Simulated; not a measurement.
# Sn2H8, r2SCAN: a self-consistent calculation at fixed positions

Program: an electronic-structure code (development build), plane waves with its own PAW datasets. The cell is strained, with displaced atoms. It was generated, and needn't be a real material.

## Input

Lengths are in Å, energies in eV and positions fractional. Keys for the starting density, mixing and convergence are left out.

```yaml
crystal:
  lattice:
    - [0.015237, 4.568526, -0.116245]
    - [4.434254, -2.269396, 0.047955]
    - [-0.128233, 2.478988, -7.58475]
  atoms:
    - { symbol: Sn, position: [0.928228, 0.761499, 0.751587] }
    - { symbol: Sn, position: [0.067449, 0.243491, 0.249331] }
    - { symbol: H, position: [0.95751, 0.446136, 0.795377] }
    - { symbol: H, position: [0.297231, 0.042287, 0.698553] }
    - { symbol: H, position: [0.032795, 0.554455, 0.202364] }
    - { symbol: H, position: [0.690868, 0.956174, 0.296715] }
    - { symbol: H, position: [0.74023, 0.654644, 0.568609] }
    - { symbol: H, position: [0.651105, 0.844969, 0.937698] }
    - { symbol: H, position: [0.254484, 0.343678, 0.415091] }
    - { symbol: H, position: [0.345748, 0.169314, 0.067237] }
kpoints:
  mp_grid: { grid: [5, 4, 3], shift: [0.0, 0.5, 0.5] }
magnetization:
  spin_polarized: false
scf:
  occupations: { method: fermi_dirac }
  lower_state_search: "off"
hamiltonian:
  pseudopotentials: { kind: paw }
  xc: r2scan
basis:
  ecutwfc: 500
```

## Result

- Free energy: -12202.0490 eV per cell, -1220.2049 eV per atom (its zero depends on the PAW datasets)
- Energy extrapolated to zero smearing: -12202.0490 eV per cell
- Valence electrons: 36
- k-points at the start of the run: 30
- Spin: not polarised

Electrons near each atom are the smooth valence density's integral over a sphere (radii in Å: Sn 1.40, H 0.66). The spheres may overlap, only waves up to 11 Å⁻¹ are summed, and the values aren't ionic charges.

| Atom | Electrons |
|---|---|
| Sn 1 | 12.57 |
| Sn 2 | 12.64 |
| H 3 | 0.65 |
| H 4 | 0.71 |
| H 5 | 0.65 |
| H 6 | 0.70 |
| H 7 | 0.62 |
| H 8 | 0.65 |
| H 9 | 0.67 |
| H 10 | 0.67 |

Long-wave Fourier components of the smooth valence density, as the integral over the cell of the density times exp(-iG·r), in electrons:

| h k l | d, Å | Re | Im |
|---|---|---|---|
| 0 0 1 | 7.519 | 0.22 | -0.13 |
| 0 1 0 | 4.441 | 1.12 | -0.06 |
| 1 0 1 | 3.969 | -8.66 | -0.05 |
| 1 -1 1 | 3.961 | 17.6 | 0.46 |
| 1 0 0 | 3.893 | 17.8 | 0.25 |
| 1 -1 0 | 3.857 | 9.55 | 0.27 |
| 0 1 -1 | 3.851 | 20.4 | -0.34 |
| 0 1 1 | 3.797 | -18.9 | 0.34 |
| 0 0 2 | 3.760 | -19.8 | 0.10 |
| 1 -1 2 | 3.233 | -8.11 | -0.19 |
| 1 0 2 | 3.222 | -17.8 | -0.05 |
| 1 0 -1 | 3.103 | 7.18 | 0.09 |
| 1 -1 -1 | 3.071 | -16.6 | -0.37 |
| 0 1 -2 | 2.893 | -0.69 | 0.13 |

This state isn't known to be the ground state.
